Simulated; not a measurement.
# Ba6Sn2O2, Hartree-Fock: a self-consistent calculation at fixed positions

Program: an electronic-structure code (development build), plane waves with its own PAW datasets. The cell is strained, with displaced atoms. It was generated, and needn't be a real material.

## Input

Lengths are in Å, energies in eV and positions fractional. Keys for the starting density, mixing and convergence are left out.

```yaml
crystal:
  lattice:
    - [-0.043385, 7.748107, 0.169958]
    - [7.687353, -0.043385, 0.009448]
    - [3.815303, 3.732177, -5.132736]
  atoms:
    - { symbol: Ba, position: [0.224518, 0.206307, 0.538886] }
    - { symbol: Ba, position: [0.787711, 0.791974, 0.487678] }
    - { symbol: Ba, position: [0.2663, 0.265594, 0.955803] }
    - { symbol: Ba, position: [0.265291, 0.747435, 0.008467] }
    - { symbol: Ba, position: [0.714583, 0.752228, 0.000868] }
    - { symbol: Ba, position: [0.745515, 0.283095, 0.959581] }
    - { symbol: Sn, position: [0.232165, 0.782193, 0.508923] }
    - { symbol: Sn, position: [0.753056, 0.187058, 0.529599] }
    - { symbol: O, position: [0.004275, 0.975935, 0.984496] }
    - { symbol: O, position: [0.542696, 0.534806, 0.964195] }
kpoints:
  mp_grid: { grid: [2, 2, 2], shift: [0, 0, 0] }
magnetization:
  spin_polarized: false
scf:
  occupations: { method: fermi_dirac }
hamiltonian:
  pseudopotentials: { kind: paw }
  xc: hf
basis:
  ecutwfc: 420
```

## Result

The hybrid ran on the mesh above. Its free energy and density were then corrected to a 3×3×4 mesh, by adding the change that a PBE run showed between the two meshes.

- Free energy: -48347.9609 eV per cell, -4834.7961 eV per atom (its zero depends on the PAW datasets)
- Valence electrons: 100
- k-points at the start of the run: 8
- Spin: not polarised

Electrons near each atom are the smooth valence density's integral over a sphere (radii in Å: Ba 1.40, Sn 1.40, O 0.95). The spheres may overlap, only waves up to 11 Å⁻¹ are summed, and the values aren't ionic charges.

| Atom | Electrons |
|---|---|
| Ba 1 | 7.41 |
| Ba 2 | 7.40 |
| Ba 3 | 7.31 |
| Ba 4 | 7.34 |
| Ba 5 | 7.44 |
| Ba 6 | 7.34 |
| Sn 7 | 12.32 |
| Sn 8 | 12.37 |
| O 9 | 5.79 |
| O 10 | 5.84 |

Long-wave Fourier components of the smooth valence density, as the integral over the cell of the density times exp(-iG·r), in electrons:

| h k l | d, Å | Re | Im |
|---|---|---|---|
| 1 0 0 | 6.356 | 1.48 | 1.38 |
| 0 1 0 | 6.198 | 9.06 | 3.22 |
| 0 1 1 | 6.181 | -5.46 | 1.89 |
| 1 0 1 | 6.088 | -7.15 | 0.80 |
| 1 -1 0 | 5.486 | 2.56 | -0.07 |
| 1 1 1 | 5.424 | 0.39 | -4.54 |
| 0 0 1 | 5.218 | 0.68 | 8.79 |
| 2 0 1 | 3.871 | 20.8 | -6.26 |
| 0 2 1 | 3.844 | 16.9 | 2.18 |
| 1 -1 -1 | 3.839 | 19.3 | -1.77 |
| 1 1 0 | 3.825 | 20.6 | -0.08 |
| 1 -1 1 | 3.726 | 19.1 | -0.53 |
| 1 1 2 | 3.699 | 20.4 | -0.49 |
| 2 -1 0 | 3.335 | -6.57 | 0.15 |

This state isn't known to be the ground state.
